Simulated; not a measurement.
# Fe2Mn4Cl8, a composed functional: a self-consistent calculation at fixed positions

Program: an electronic-structure code (development build), plane waves with its own PAW datasets. The cell is a known structure type with other elements put in, at an estimated volume. It was generated, and needn't be a real material.

## Input

Lengths are in Å, energies in eV and positions fractional. Keys for the starting density, mixing and convergence are left out.

```yaml
crystal:
  lattice:
    - [0.0, 5.11196158, 5.11196158]
    - [5.11196158, 0.0, 5.11196158]
    - [5.11196158, 5.11196158, 0.0]
  atoms:
    - { symbol: Fe, position: [0.125, 0.125, 0.125] }
    - { symbol: Fe, position: [0.875, 0.875, 0.875] }
    - { symbol: Mn, position: [0.5, 0.5, 0.5] }
    - { symbol: Mn, position: [0.0, 0.5, 0.5] }
    - { symbol: Mn, position: [0.5, 0.5, 0.0] }
    - { symbol: Mn, position: [0.5, 0.0, 0.5] }
    - { symbol: Cl, position: [0.2639, 0.2639, 0.2639] }
    - { symbol: Cl, position: [0.2917, 0.7361, 0.7361] }
    - { symbol: Cl, position: [0.2639, 0.2639, 0.7083] }
    - { symbol: Cl, position: [0.7361, 0.2917, 0.7361] }
    - { symbol: Cl, position: [0.7083, 0.2639, 0.2639] }
    - { symbol: Cl, position: [0.7361, 0.7361, 0.7361] }
    - { symbol: Cl, position: [0.2639, 0.7083, 0.2639] }
    - { symbol: Cl, position: [0.7361, 0.7361, 0.2917] }
kpoints:
  mp_grid: { grid: [3, 3, 3], shift: [0.0, 0.0, 0.0] }
magnetization:
  spin_polarized: false
scf:
  occupations: { method: fermi_dirac, width: 0.017 }
  lower_state_search: "off"
hamiltonian:
  pseudopotentials: { kind: paw }
  xc: { exchange: { slater: 0.46, b88: 0.54 }, correlation: pbesol }
basis:
  ecutwfc: 420
```

## Result

- Free energy: -32843.3163 eV per cell, -2345.9512 eV per atom (its zero depends on the PAW datasets)
- Energy extrapolated to zero smearing: -32843.2951 eV per cell
- Valence electrons: 148
- k-points at the start of the run: 4
- Spin: not polarised

Electrons near each atom are the smooth valence density's integral over a sphere (radii in Å: Fe 1.40, Mn 1.40, Cl 1.28). The spheres may overlap, only waves up to 11 Å⁻¹ are summed, and the values aren't ionic charges.

| Atom | Electrons |
|---|---|
| Fe 1 | 15.25 |
| Fe 2 | 15.25 |
| Mn 3 | 14.49 |
| Mn 4 | 14.49 |
| Mn 5 | 14.49 |
| Mn 6 | 14.49 |
| Cl 7 | 6.26 |
| Cl 8 | 6.26 |
| Cl 9 | 6.26 |
| Cl 10 | 6.26 |
| Cl 11 | 6.26 |
| Cl 12 | 6.26 |
| Cl 13 | 6.26 |
| Cl 14 | 6.26 |

Long-wave Fourier components of the smooth valence density, as its integral over the cell times exp(-iG·r), in electrons:

| h k l | d, Å | Re | Im |
|---|---|---|---|
| 0 0 1 | 5.903 | -12.4 | 0.00 |
| 0 1 0 | 5.903 | -12.4 | 0.00 |
| 1 0 0 | 5.903 | -12.4 | 0.00 |
| 1 1 1 | 5.903 | 12.4 | 0.00 |
| 0 1 -1 | 3.615 | 26.0 | 0.00 |
| 1 0 -1 | 3.615 | 26.0 | 0.00 |
| 1 1 2 | 3.615 | -26.0 | 0.00 |
| 1 2 1 | 3.615 | -26.0 | 0.00 |
| 1 -1 0 | 3.615 | 26.0 | 0.00 |
| 2 1 1 | 3.615 | -26.0 | 0.00 |
| 0 1 2 | 3.083 | -36.3 | 0.00 |
| 0 2 1 | 3.083 | -36.3 | 0.00 |
| 1 0 2 | 3.083 | -36.3 | 0.00 |
| 1 1 -1 | 3.083 | 36.3 | 0.00 |

This state isn't known to be the ground state.
